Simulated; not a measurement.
# K2CdSe2O6, r2SCAN: a self-consistent calculation at fixed positions

Program: an electronic-structure code (development build), plane waves with its own PAW datasets. The cell matches entry 1560327 of the Crystallography Open Database, at 1.014 times its volume per atom.

## Input

Lengths are in Å, energies in eV and positions fractional. Keys for the starting density, mixing and convergence are left out.

```yaml
crystal:
  lattice:
    - [5.723426, 0.0, 0.0]
    - [-2.861713, 4.956633, 0.0]
    - [0.0, -3.304419, 6.344942]
  atoms:
    - { symbol: K, position: [0.80396, 0.60782, 0.41178] }
    - { symbol: K, position: [0.19604, 0.39218, 0.58822] }
    - { symbol: Cd, position: [0.0, 0.0, 0.0] }
    - { symbol: Se, position: [0.624, 0.2479, 0.8719] }
    - { symbol: Se, position: [0.376, 0.7521, 0.1281] }
    - { symbol: O, position: [0.74196, 0.01822, 0.76018] }
    - { symbol: O, position: [0.74196, 0.48392, 0.76018] }
    - { symbol: O, position: [0.27626, 0.01822, 0.76018] }
    - { symbol: O, position: [0.25804, 0.98178, 0.23982] }
    - { symbol: O, position: [0.72374, 0.98178, 0.23982] }
    - { symbol: O, position: [0.25804, 0.51608, 0.23982] }
kpoints:
  mp_grid: { grid: [4, 4, 3], shift: [0.0, 0.5, 0.0] }
magnetization:
  spin_polarized: false
scf:
  occupations: { method: cold, width: 0.0794 }
  lower_state_search: "off"
hamiltonian:
  pseudopotentials: { kind: paw }
  xc: r2scan
basis:
  ecutwfc: 500
```

## Result

- Free energy: -25720.8178 eV per cell, -2338.2562 eV per atom (its zero depends on the PAW datasets)
- Energy extrapolated to zero smearing: -25720.8178 eV per cell
- Valence electrons: 106
- k-points at the start of the run: 24
- Spin: not polarised

Electrons near each atom are the smooth valence density's integral over a sphere (radii in Å: K 1.40, Cd 1.40, Se 1.40, O 0.95). The spheres may overlap, only waves up to 11 Å⁻¹ are summed, and the values aren't ionic charges.

| Atom | Electrons |
|---|---|
| K 1 | 7.83 |
| K 2 | 7.83 |
| Cd 3 | 18.60 |
| Se 4 | 16.91 |
| Se 5 | 16.91 |
| O 6 | 5.77 |
| O 7 | 5.77 |
| O 8 | 5.77 |
| O 9 | 5.77 |
| O 10 | 5.77 |
| O 11 | 5.77 |

Long-wave Fourier components of the smooth valence density, as its integral over the cell times exp(-iG·r), in electrons:

| h k l | d, Å | Re | Im |
|---|---|---|---|
| 0 0 1 | 6.345 | 26.9 | 0.00 |
| 1 -1 0 | 4.797 | -0.41 | 0.00 |
| 0 1 -1 | 4.797 | -0.40 | 0.00 |
| 1 0 0 | 4.797 | -0.40 | 0.00 |
| 0 1 0 | 4.396 | 16.8 | 0.00 |
| 1 0 -1 | 4.396 | 16.8 | 0.00 |
| 1 -1 1 | 4.396 | 16.8 | 0.00 |
| 1 -1 -1 | 3.433 | -15.8 | 0.00 |
| 1 0 1 | 3.433 | -15.8 | 0.00 |
| 0 1 -2 | 3.433 | -15.8 | 0.00 |
| 0 0 2 | 3.172 | -9.65 | 0.00 |
| 0 1 1 | 3.019 | 42.4 | 0.00 |
| 1 0 -2 | 3.019 | 42.4 | 0.00 |
| 1 -1 2 | 3.019 | 42.4 | 0.00 |

This state isn't known to be the ground state.
